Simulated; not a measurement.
# Ga4Nb4, a composed functional: a self-consistent calculation at fixed positions

Program: an electronic-structure code (development build), plane waves with its own PAW datasets. The cell is a known structure type with other elements put in, at an estimated volume. It was generated, and needn't be a real material.

## Input

Lengths are in Å, energies in eV and positions fractional. Keys for the starting density, mixing and convergence are left out.

```yaml
crystal:
  lattice:
    - [1.779941, 3.082945, 0.0]
    - [-1.779941, 3.082945, 0.0]
    - [0.0, 0.0, 11.996314]
  atoms:
    - { symbol: Ga, position: [0.0, 0.0, 0.0] }
    - { symbol: Ga, position: [0.0, 0.0, 0.5] }
    - { symbol: Ga, position: [0.3333, 0.3334, 0.75] }
    - { symbol: Ga, position: [0.6666, 0.6667, 0.25] }
    - { symbol: Nb, position: [0.3333, 0.3334, 0.125] }
    - { symbol: Nb, position: [0.6666, 0.6667, 0.625] }
    - { symbol: Nb, position: [0.3333, 0.3334, 0.375] }
    - { symbol: Nb, position: [0.6667, 0.6667, 0.875] }
kpoints:
  mp_grid: { grid: [4, 4, 1], shift: [0, 0, 0] }
magnetization:
  spin_polarized: false
scf:
  occupations: { method: cold, width: 0.0343 }
hamiltonian:
  pseudopotentials: { kind: paw }
  xc: { exchange: pbe, correlation: pbe, exx: { coeff: 0.189 } }
basis:
  ecutwfc: 420
```

## Result

The hybrid ran on the mesh above. Its free energy and density were then corrected to a 6×6×2 mesh, by adding the change that a PBE run showed between the two meshes.

- Free energy: -33345.7543 eV per cell, -4168.2193 eV per atom (its zero depends on the PAW datasets)
- Valence electrons: 104
- k-points at the start of the run: 10
- Spin: not polarised

Electrons near each atom are the smooth valence density's integral over a sphere (radii in Å: Ga 1.40, Nb 1.40). The spheres may overlap, only waves up to 11 Å⁻¹ are summed, and the values aren't ionic charges.

| Atom | Electrons |
|---|---|
| Ga 1 | 12.77 |
| Ga 2 | 12.77 |
| Ga 3 | 12.74 |
| Ga 4 | 12.74 |
| Nb 5 | 11.55 |
| Nb 6 | 11.55 |
| Nb 7 | 11.55 |
| Nb 8 | 11.55 |

Long-wave Fourier components of the smooth valence density, as its integral over the cell times exp(-iG·r), in electrons:

| h k l | d, Å | Re | Im |
|---|---|---|---|
| 0 0 2 | 5.998 | -0.05 | 0.00 |
| 0 1 0 | 3.083 | -4.76 | 0.01 |
| 1 0 0 | 3.083 | -4.75 | -0.01 |
| 1 1 0 | 3.083 | -4.74 | 0.00 |
| 0 0 4 | 2.999 | 9.82 | 0.00 |
| 0 1 1 | 2.986 | -0.78 | 0.00 |
| 0 1 -1 | 2.986 | 0.78 | 0.00 |
| 1 0 1 | 2.986 | -0.77 | 0.00 |
| 1 0 -1 | 2.986 | 0.78 | 0.00 |
| 1 1 1 | 2.986 | 0.77 | 0.00 |
| 1 1 -1 | 2.986 | -0.78 | 0.00 |
| 0 1 2 | 2.742 | 26.0 | 0.00 |
| 0 1 -2 | 2.742 | 26.0 | 0.00 |
| 1 0 2 | 2.742 | 26.0 | 0.01 |

This state isn't known to be the ground state.
